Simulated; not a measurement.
# InPt, r2SCAN: a self-consistent calculation at fixed positions

Program: an electronic-structure code (development build), plane waves with its own PAW datasets. The cell is a known structure type with other elements put in, then strained and with its atoms displaced. It was generated, and needn't be a real material.

## Input

Lengths are in Å, energies in eV and positions fractional. Keys for the starting density, mixing and convergence are left out.

```yaml
crystal:
  lattice:
    - [3.416662, -0.074581, -0.001681]
    - [-1.77292, 3.003328, 0.050005]
    - [-1.731926, 1.09573, 4.219506]
  atoms:
    - { symbol: In, position: [0.56979, 0.483064, 0.497672] }
    - { symbol: Pt, position: [0.88988, 0.951172, 0.076581] }
kpoints:
  mp_grid: { grid: [6, 6, 4], shift: [0.0, 0.5, 0.0] }
magnetization:
  spin_polarized: false
scf:
  occupations: { method: fermi_dirac }
  lower_state_search: "off"
hamiltonian:
  pseudopotentials: { kind: paw }
  xc: r2scan
basis:
  ecutwfc: 500
```

## Result

- Free energy: -18147.5164 eV per cell, -9073.7582 eV per atom (its zero depends on the PAW datasets)
- Energy extrapolated to zero smearing: -18147.4970 eV per cell
- Valence electrons: 31
- k-points at the start of the run: 72
- Spin: not polarised

Electrons near each atom are the smooth valence density's integral over a sphere (radii in Å: In 1.40, Pt 1.40). The spheres may overlap, only waves up to 11 Å⁻¹ are summed, and the values aren't ionic charges.

| Atom | Electrons |
|---|---|
| In 1 | 11.79 |
| Pt 2 | 17.11 |

Long-wave Fourier components of the smooth valence density, as its integral over the cell times exp(-iG·r), in electrons:

| h k l | d, Å | Re | Im |
|---|---|---|---|
| 0 0 1 | 4.200 | 2.75 | -6.60 |
| 1 -1 -1 | 2.944 | 0.59 | 12.2 |
| 0 1 0 | 2.863 | 2.75 | 2.42 |
| 1 0 0 | 2.840 | 1.45 | 9.69 |
| 0 1 1 | 2.716 | 16.5 | -0.91 |
| 1 -1 0 | 2.703 | 14.9 | 0.10 |
| 1 0 -1 | 2.621 | 9.53 | 5.85 |
| 1 -1 -2 | 2.197 | 6.13 | 4.33 |
| 1 0 1 | 2.153 | 11.9 | -0.68 |
| 0 1 -1 | 2.123 | 10.1 | 5.52 |
| 0 0 2 | 2.100 | 8.96 | -5.56 |
| 0 1 2 | 1.952 | 0.27 | -4.37 |
| 1 -1 1 | 1.918 | 2.03 | 1.61 |
| 1 0 -2 | 1.888 | -4.39 | 7.68 |

This state isn't known to be the ground state.
